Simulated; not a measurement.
# Au5Ca, a composed functional: a self-consistent calculation at fixed positions

Program: an electronic-structure code (development build), plane waves with its own PAW datasets. The cell is strained, with displaced atoms. It was generated, and needn't be a real material.

## Input

Lengths are in Å, energies in eV and positions fractional. Keys for the starting density, mixing and convergence are left out.

```yaml
crystal:
  lattice:
    - [-0.029036, 3.994375, 3.964891]
    - [4.015028, 0.023373, 3.912481]
    - [3.907619, 3.834556, 0.130782]
  atoms:
    - { symbol: Au, position: [0.247565, 0.25343, 0.238617] }
    - { symbol: Ca, position: [0.981241, 0.966781, 0.028701] }
    - { symbol: Au, position: [0.608169, 0.624718, 0.680036] }
    - { symbol: Au, position: [0.118272, 0.64787, 0.598682] }
    - { symbol: Au, position: [0.628801, 0.61313, 0.138929] }
    - { symbol: Au, position: [0.610876, 0.135635, 0.606928] }
kpoints:
  mp_grid: { grid: [2, 3, 3], shift: [0, 0, 0] }
magnetization:
  spin_polarized: false
scf:
  occupations: { method: methfessel_paxton, width: 0.2561 }
hamiltonian:
  pseudopotentials: { kind: paw }
  xc:
    exchange: pbe
    correlation: pbe
    exx: { coeff: 0.263, omega: 0.231 }
basis:
  ecutwfc: 420
```

## Result

The hybrid ran on the mesh above. Its free energy and density were then corrected to a 4×4×4 mesh, by adding the change that a PBE run showed between the two meshes.

- Free energy: -67581.5954 eV per cell, -11263.5992 eV per atom (its zero depends on the PAW datasets)
- Valence electrons: 105
- k-points at the start of the run: 10
- Spin: not polarised

Electrons near each atom are the smooth valence density's integral over a sphere (radii in Å: Au 1.40, Ca 1.40). The spheres may overlap, only waves up to 11 Å⁻¹ are summed, and the values aren't ionic charges.

| Atom | Electrons |
|---|---|
| Au 1 | 17.70 |
| Ca 2 | 8.37 |
| Au 3 | 17.97 |
| Au 4 | 17.91 |
| Au 5 | 18.03 |
| Au 6 | 17.96 |

Long-wave Fourier components of the smooth valence density, as its integral over the cell times exp(-iG·r), in electrons:

| h k l | d, Å | Re | Im |
|---|---|---|---|
| 1 0 0 | 4.615 | -15.4 | 5.71 |
| 1 1 1 | 4.571 | -11.2 | -9.73 |
| 0 1 0 | 4.530 | -14.6 | 7.68 |
| 0 0 1 | 4.369 | -12.6 | 3.83 |
| 0 1 1 | 3.973 | -12.5 | 0.29 |
| 1 0 1 | 3.898 | -9.33 | -1.38 |
| 1 1 0 | 3.869 | -4.45 | 2.30 |
| 1 -1 0 | 2.833 | 16.6 | -3.79 |
| 2 1 1 | 2.814 | 15.9 | 4.31 |
| 1 2 1 | 2.802 | 16.2 | 3.65 |
| 1 0 -1 | 2.743 | 14.7 | 5.98 |
| 1 1 2 | 2.735 | 17.0 | 13.7 |
| 0 1 -1 | 2.683 | 14.3 | 1.50 |
| 0 2 1 | 2.413 | 20.4 | 19.6 |

This state isn't known to be the ground state.
